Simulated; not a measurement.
# Pb2Ti2O6, r2SCAN +U: a self-consistent calculation at fixed positions

Program: an electronic-structure code (development build), plane waves with its own PAW datasets. The cell matches entry 9011192 of the Crystallography Open Database, at 1.011 times its volume per atom.

## Input

Lengths are in Å, energies in eV and positions fractional. Keys for the starting density, mixing and convergence are left out.

```yaml
crystal:
  lattice:
    - [3.91922124, 3.91922124, 0.0]
    - [3.91922124, -3.91922124, 0.0]
    - [0.0, 0.0, 4.17113534]
  atoms:
    - { symbol: Pb, position: [0.0, 0.0, 0.0] }
    - { symbol: Pb, position: [0.5, 0.5, 0.0] }
    - { symbol: Ti, position: [0.0, 0.5, 0.539] }
    - { symbol: Ti, position: [0.5, 0.0, 0.539] }
    - { symbol: O, position: [0.0, 0.5, 0.114] }
    - { symbol: O, position: [0.5, 0.0, 0.114] }
    - { symbol: O, position: [0.25, 0.25, 0.617] }
    - { symbol: O, position: [0.75, 0.75, 0.617] }
    - { symbol: O, position: [0.25, 0.75, 0.617] }
    - { symbol: O, position: [0.75, 0.25, 0.617] }
kpoints:
  mp_grid: { grid: [3, 3, 4], shift: [0.5, 0.5, 0.0] }
magnetization:
  spin_polarized: true
scf:
  occupations: { method: cold, width: 0.0127 }
hamiltonian:
  pseudopotentials: { kind: paw }
  xc: r2scan
  hubbard: { projectors: atomic, sites: [{ species: Ti, l: d, u_eff: 4.95 }] }
basis:
  ecutwfc: 500
```

## Result

- Free energy: -32260.6696 eV per cell, -3226.0670 eV per atom (its zero depends on the PAW datasets)
- Energy extrapolated to zero smearing: -32260.6696 eV per cell
- Valence electrons: 88
- k-points at the start of the run: 9
- Spin: collinear, with every site's spin moment under 0.01 μB

Electrons near each atom are the smooth valence density's integral over a sphere (radii in Å: Pb 1.40, Ti 1.40, O 0.95). The spheres may overlap, only waves up to 11 Å⁻¹ are summed, and the values aren't ionic charges.

| Atom | Electrons |
|---|---|
| Pb 1 | 11.82 |
| Pb 2 | 11.82 |
| Ti 3 | 11.85 |
| Ti 4 | 11.85 |
| O 5 | 5.74 |
| O 6 | 5.74 |
| O 7 | 5.76 |
| O 8 | 5.76 |
| O 9 | 5.76 |
| O 10 | 5.76 |

Long-wave Fourier components of the smooth valence density, as its integral over the cell times exp(-iG·r), in electrons:

| h k l | d, Å | Re | Im |
|---|---|---|---|
| 0 0 1 | 4.171 | -5.28 | 11.3 |
| 1 1 0 | 3.919 | -8.55 | 0.00 |
| 1 -1 0 | 3.919 | -8.55 | 0.00 |
| 1 1 1 | 2.856 | 20.8 | 2.44 |
| 1 1 -1 | 2.856 | 20.8 | -2.44 |
| 1 -1 1 | 2.856 | 20.8 | 2.44 |
| 1 -1 -1 | 2.856 | 20.8 | -2.44 |
| 0 2 0 | 2.771 | 18.4 | 0.00 |
| 2 0 0 | 2.771 | 18.4 | 0.00 |
| 0 2 1 | 2.308 | 16.3 | -12.0 |
| 0 2 -1 | 2.308 | 16.3 | 12.0 |
| 2 0 1 | 2.308 | 16.3 | -12.0 |
| 2 0 -1 | 2.308 | 16.3 | 12.0 |
| 0 0 2 | 2.086 | 20.2 | -24.1 |

This state isn't known to be the ground state.
